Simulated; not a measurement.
# Rb2S6Si, a composed functional: a self-consistent calculation at fixed positions

Program: an electronic-structure code (development build), plane waves with its own PAW datasets. The cell is a known structure type with other elements put in, at an estimated volume. It was generated, and needn't be a real material.

## Input

Lengths are in Å, energies in eV and positions fractional. Keys for the starting density, mixing and convergence are left out.

```yaml
crystal:
  lattice:
    - [6.453816, 0.0, 0.0]
    - [-3.226908, 5.589171, 0.0]
    - [0.0, 0.0, 5.311645]
  atoms:
    - { symbol: Rb, position: [0.3333, 0.6667, 0.695] }
    - { symbol: Rb, position: [0.6667, 0.3333, 0.305] }
    - { symbol: S, position: [0.144, 0.856, 0.213] }
    - { symbol: S, position: [0.144, 0.288, 0.213] }
    - { symbol: S, position: [0.712, 0.856, 0.213] }
    - { symbol: S, position: [0.856, 0.144, 0.787] }
    - { symbol: S, position: [0.288, 0.144, 0.787] }
    - { symbol: S, position: [0.856, 0.712, 0.787] }
    - { symbol: Si, position: [0.0, 0.0, 0.0] }
kpoints:
  mp_grid: { grid: [2, 2, 2], shift: [0, 0, 0] }
magnetization:
  spin_polarized: false
scf:
  occupations: { method: fermi_dirac }
hamiltonian:
  pseudopotentials: { kind: paw }
  xc:
    exchange: pbe
    correlation: pbe
    exx: { coeff: 0.133, omega: 0.211 }
basis:
  ecutwfc: 420
```

## Result

The hybrid ran on the mesh above. Its free energy and density were then corrected to a 3×3×4 mesh, by adding the change that a PBE run showed between the two meshes.

- Free energy: -12584.1927 eV per cell, -1398.2436 eV per atom (its zero depends on the PAW datasets)
- Valence electrons: 58
- k-points at the start of the run: 6
- Spin: not polarised

Electrons near each atom are the smooth valence density's integral over a sphere (radii in Å: Rb 1.40, S 1.32, Si 1.40). The spheres may overlap, only waves up to 11 Å⁻¹ are summed, and the values aren't ionic charges.

| Atom | Electrons |
|---|---|
| Rb 1 | 7.51 |
| Rb 2 | 7.51 |
| S 3 | 5.42 |
| S 4 | 5.41 |
| S 5 | 5.41 |
| S 6 | 5.42 |
| S 7 | 5.41 |
| S 8 | 5.41 |
| Si 9 | 6.60 |

Long-wave Fourier components of the smooth valence density, as its integral over the cell times exp(-iG·r), in electrons:

| h k l | d, Å | Re | Im |
|---|---|---|---|
| 0 1 0 | 5.589 | 5.36 | 0.00 |
| 1 0 0 | 5.589 | 5.36 | 0.00 |
| 1 -1 0 | 5.589 | 5.35 | 0.00 |
| 0 0 1 | 5.312 | 4.56 | 0.00 |
| 0 1 1 | 3.850 | 0.81 | 0.00 |
| 0 1 -1 | 3.850 | 10.0 | 0.00 |
| 1 0 1 | 3.850 | 10.0 | 0.00 |
| 1 0 -1 | 3.850 | 0.81 | 0.00 |
| 1 -1 1 | 3.850 | 0.82 | 0.00 |
| 1 -1 -1 | 3.850 | 10.0 | 0.00 |
| 1 1 0 | 3.227 | 5.70 | 0.00 |
| 1 -2 0 | 3.227 | 5.70 | 0.00 |
| 2 -1 0 | 3.227 | 5.70 | 0.00 |
| 0 2 0 | 2.795 | -8.94 | 0.00 |

This state isn't known to be the ground state.
